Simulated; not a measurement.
# ZrO6Si3H3, PBE: a self-consistent calculation at fixed positions

Program: an electronic-structure code (development build), plane waves with its own PAW datasets. The cell is a known structure type with other elements put in, then strained and with its atoms displaced. It was generated, and needn't be a real material.

## Input

Lengths are in Å, energies in eV and positions fractional. Keys for the starting density, mixing and convergence are left out.

```yaml
crystal:
  lattice:
    - [5.741152, 2.973562, 1.351899]
    - [-5.897967, 3.231926, 1.381706]
    - [0.145342, -6.217833, 1.394606]
  atoms:
    - { symbol: Zr, position: [0.166591, 0.15776, 0.163296] }
    - { symbol: O, position: [0.718076, 0.4758, 0.724445] }
    - { symbol: O, position: [0.727603, 0.741914, 0.459962] }
    - { symbol: O, position: [0.473328, 0.741904, 0.725704] }
    - { symbol: O, position: [0.043761, 0.445539, 0.036784] }
    - { symbol: O, position: [0.019941, 0.022168, 0.436877] }
    - { symbol: O, position: [0.435961, 0.035158, 0.030209] }
    - { symbol: Si, position: [0.780038, 0.306038, 0.773164] }
    - { symbol: Si, position: [0.765147, 0.768738, 0.307726] }
    - { symbol: Si, position: [0.307639, 0.76596, 0.766148] }
    - { symbol: H, position: [0.53935, 0.028247, 0.539623] }
    - { symbol: H, position: [0.557341, 0.558425, 0.049063] }
    - { symbol: H, position: [0.027418, 0.538343, 0.542202] }
kpoints:
  mp_grid: { grid: [5, 5, 5], shift: [0.0, 0.0, 0.0] }
magnetization:
  spin_polarized: false
scf:
  occupations: { method: cold, width: 0.1542 }
  lower_state_search: "off"
hamiltonian:
  pseudopotentials: { kind: paw }
  xc: pbe
total_charge: 2
basis:
  ecutwfc: 420
```

## Result

- Free energy: -9514.7167 eV per cell, -731.9013 eV per atom (its zero depends on the PAW datasets)
- Energy extrapolated to zero smearing: -9514.7091 eV per cell
- Valence electrons: 61
- k-points at the start of the run: 63
- Spin: not polarised

Electrons near each atom are the smooth valence density's integral over a sphere (radii in Å: Zr 1.40, O 0.95, Si 1.40, H 0.66). The spheres may overlap, only waves up to 11 Å⁻¹ are summed, and the values aren't ionic charges.

| Atom | Electrons |
|---|---|
| Zr 1 | 8.97 |
| O 2 | 5.75 |
| O 3 | 6.17 |
| O 4 | 6.01 |
| O 5 | 6.03 |
| O 6 | 6.12 |
| O 7 | 5.98 |
| Si 8 | 8.35 |
| Si 9 | 11.27 |
| Si 10 | 9.59 |
| H 11 | 0.99 |
| H 12 | 1.05 |
| H 13 | 0.99 |

Long-wave Fourier components of the smooth valence density, as its integral over the cell times exp(-iG·r), in electrons:

| h k l | d, Å | Re | Im |
|---|---|---|---|
| 1 -1 0 | 5.815 | 7.45 | 0.37 |
| 0 1 -1 | 5.585 | 6.13 | -0.62 |
| 1 0 -1 | 5.375 | 6.47 | -0.65 |
| 0 1 0 | 3.822 | 2.47 | 2.25 |
| 1 0 0 | 3.786 | 1.00 | 1.22 |
| 0 0 1 | 3.783 | 1.17 | 0.57 |
| 1 -2 1 | 3.359 | -9.70 | -0.72 |
| 2 -1 -1 | 3.222 | -7.09 | -1.63 |
| 1 -1 1 | 3.191 | -12.0 | -11.4 |
| 1 -1 -1 | 3.151 | -11.5 | 9.96 |
| 1 1 -2 | 3.104 | -6.24 | 2.62 |
| 1 1 -1 | 3.080 | -12.1 | -10.1 |
| 2 -2 0 | 2.907 | 13.6 | -1.28 |
| 1 -2 0 | 2.814 | 11.9 | -2.77 |

This state isn't known to be the ground state.
